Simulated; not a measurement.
# Sr2Sn2H2Ga, r2SCAN: a self-consistent calculation at fixed positions

Program: an electronic-structure code (development build), plane waves with its own PAW datasets. The cell is a crystal's, with a point defect. It was generated, and needn't be a real material.

## Input

Lengths are in Å, energies in eV and positions fractional. Keys for the starting density, mixing and convergence are left out.

```yaml
crystal:
  lattice:
    - [4.614063, 0.108406, -5.368121]
    - [-2.242953, 3.8051, -0.025738]
    - [4.607565, 0.035824, 5.362509]
  atoms:
    - { symbol: Sr, position: [0.992883, 0.021464, 0.013686] }
    - { symbol: Sr, position: [0.491992, 0.999784, 0.490997] }
    - { symbol: Sn, position: [0.447224, 0.672034, 0.895696] }
    - { symbol: Sn, position: [0.952686, 0.696669, 0.39518] }
    - { symbol: H, position: [0.357037, 0.322617, 0.285351] }
    - { symbol: H, position: [0.881883, 0.297351, 0.819597] }
    - { symbol: Ga, position: [0.068503, 0.336821, 0.652495] }
kpoints:
  mp_grid: { grid: [3, 5, 3], shift: [0.5, 0.5, 0.0] }
magnetization:
  spin_polarized: false
scf:
  occupations: { method: gaussian, width: 0.0488 }
  lower_state_search: "off"
hamiltonian:
  pseudopotentials: { kind: paw }
  xc: r2scan
basis:
  ecutwfc: 500
```

## Result

- Free energy: -23011.3312 eV per cell, -3287.3330 eV per atom (its zero depends on the PAW datasets)
- Energy extrapolated to zero smearing: -23011.3279 eV per cell
- Valence electrons: 63
- k-points at the start of the run: 23
- Spin: not polarised

Electrons near each atom are the smooth valence density's integral over a sphere (radii in Å: Sr 1.40, Sn 1.40, H 0.66, Ga 1.40). The spheres may overlap, only waves up to 11 Å⁻¹ are summed, and the values aren't ionic charges.

| Atom | Electrons |
|---|---|
| Sr 1 | 7.98 |
| Sr 2 | 7.94 |
| Sn 3 | 12.18 |
| Sn 4 | 12.25 |
| H 5 | 0.60 |
| H 6 | 0.64 |
| Ga 7 | 12.06 |

Long-wave Fourier components of the smooth valence density, as its integral over the cell times exp(-iG·r), in electrons:

| h k l | d, Å | Re | Im |
|---|---|---|---|
| 1 0 0 | 6.447 | 11.0 | -5.54 |
| 0 0 1 | 6.398 | -6.59 | 8.33 |
| 1 0 -1 | 5.365 | -15.1 | 2.17 |
| 0 1 -1 | 4.100 | -5.66 | 9.66 |
| 1 -1 0 | 4.067 | 0.13 | 11.3 |
| 1 0 1 | 4.009 | -2.06 | -4.41 |
| 1 -1 1 | 3.897 | -7.54 | 9.80 |
| 0 1 0 | 3.839 | -2.22 | 6.77 |
| 2 0 -1 | 3.276 | -9.61 | 0.28 |
| 1 0 -2 | 3.257 | 0.65 | 10.7 |
| 2 0 0 | 3.224 | 29.9 | 5.50 |
| 0 0 2 | 3.199 | 9.63 | 8.34 |
| 0 1 -2 | 3.163 | 31.7 | 9.68 |
| 2 -1 0 | 3.144 | 14.6 | -6.82 |

This state isn't known to be the ground state.
